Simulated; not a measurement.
# Se4Pt2Rb2Br2, r2SCAN: a self-consistent calculation at fixed positions

Program: an electronic-structure code (development build), plane waves with its own PAW datasets. The cell is a stack of two films. It was generated, and needn't be a real material.

## Input

Lengths are in Å, energies in eV and positions fractional. Keys for the starting density, mixing and convergence are left out.

```yaml
crystal:
  lattice:
    - [4.437551, -0.172523, 0.06579]
    - [-2.069366, -3.559279, -0.044807]
    - [0.278338, 0.058191, 18.91974]
  atoms:
    - { symbol: Se, position: [0.519019, 0.76167, 0.165259] }
    - { symbol: Se, position: [0.588585, 0.639554, 0.358771] }
    - { symbol: Se, position: [0.163969, 0.879839, 0.062742] }
    - { symbol: Se, position: [0.283899, 0.084538, 0.264934] }
    - { symbol: Pt, position: [0.865854, 0.375679, 0.090296] }
    - { symbol: Pt, position: [0.89252, 0.327705, 0.32034] }
    - { symbol: Rb, position: [0.044485, 0.828996, 0.628985] }
    - { symbol: Rb, position: [0.759884, 0.106768, 0.917278] }
    - { symbol: Br, position: [0.699629, 0.980644, 0.505006] }
    - { symbol: Br, position: [0.416045, 0.616111, 0.771732] }
kpoints:
  mp_grid: { grid: [5, 5, 1], shift: [0.5, 0.0, 0.0] }
magnetization:
  spin_polarized: false
scf:
  occupations: { method: fermi_dirac }
  lower_state_search: "off"
hamiltonian:
  pseudopotentials: { kind: paw }
  xc: r2scan
basis:
  ecutwfc: 500
```

## Result

- Free energy: -59130.1581 eV per cell, -5913.0158 eV per atom (its zero depends on the PAW datasets)
- Energy extrapolated to zero smearing: -59130.0833 eV per cell
- Valence electrons: 132
- k-points at the start of the run: 13
- Spin: not polarised

Electrons near each atom are the smooth valence density's integral over a sphere (radii in Å: Se 1.40, Pt 1.40, Rb 1.40, Br 1.40). The spheres may overlap, only waves up to 11 Å⁻¹ are summed, and the values aren't ionic charges.

| Atom | Electrons |
|---|---|
| Se 1 | 14.84 |
| Se 2 | 14.98 |
| Se 3 | 15.98 |
| Se 4 | 14.93 |
| Pt 5 | 17.48 |
| Pt 6 | 16.96 |
| Rb 7 | 7.46 |
| Rb 8 | 7.45 |
| Br 9 | 6.04 |
| Br 10 | 6.08 |

Long-wave Fourier components of the smooth valence density, as its integral over the cell times exp(-iG·r), in electrons:

| h k l | d, Å | Re | Im |
|---|---|---|---|
| 0 0 1 | 18.913 | 14.1 | -55.5 |
| 0 0 2 | 9.457 | -14.4 | -8.49 |
| 0 0 3 | 6.304 | 18.3 | -11.7 |
| 0 0 4 | 4.728 | -18.7 | -35.0 |
| 1 0 0 | 3.922 | 0.62 | 9.12 |
| 1 0 1 | 3.858 | 10.2 | -0.58 |
| 1 0 -1 | 3.824 | 3.80 | -11.0 |
| 0 0 5 | 3.783 | -26.6 | 6.58 |
| 1 -1 0 | 3.653 | -12.5 | 3.55 |
| 1 0 2 | 3.652 | 1.36 | -0.39 |
| 0 1 0 | 3.637 | 4.83 | 7.80 |
| 1 -1 1 | 3.606 | -18.5 | 0.61 |
| 1 0 -2 | 3.595 | 26.6 | 19.2 |
| 0 1 -1 | 3.577 | 9.37 | -2.99 |

This state isn't known to be the ground state.
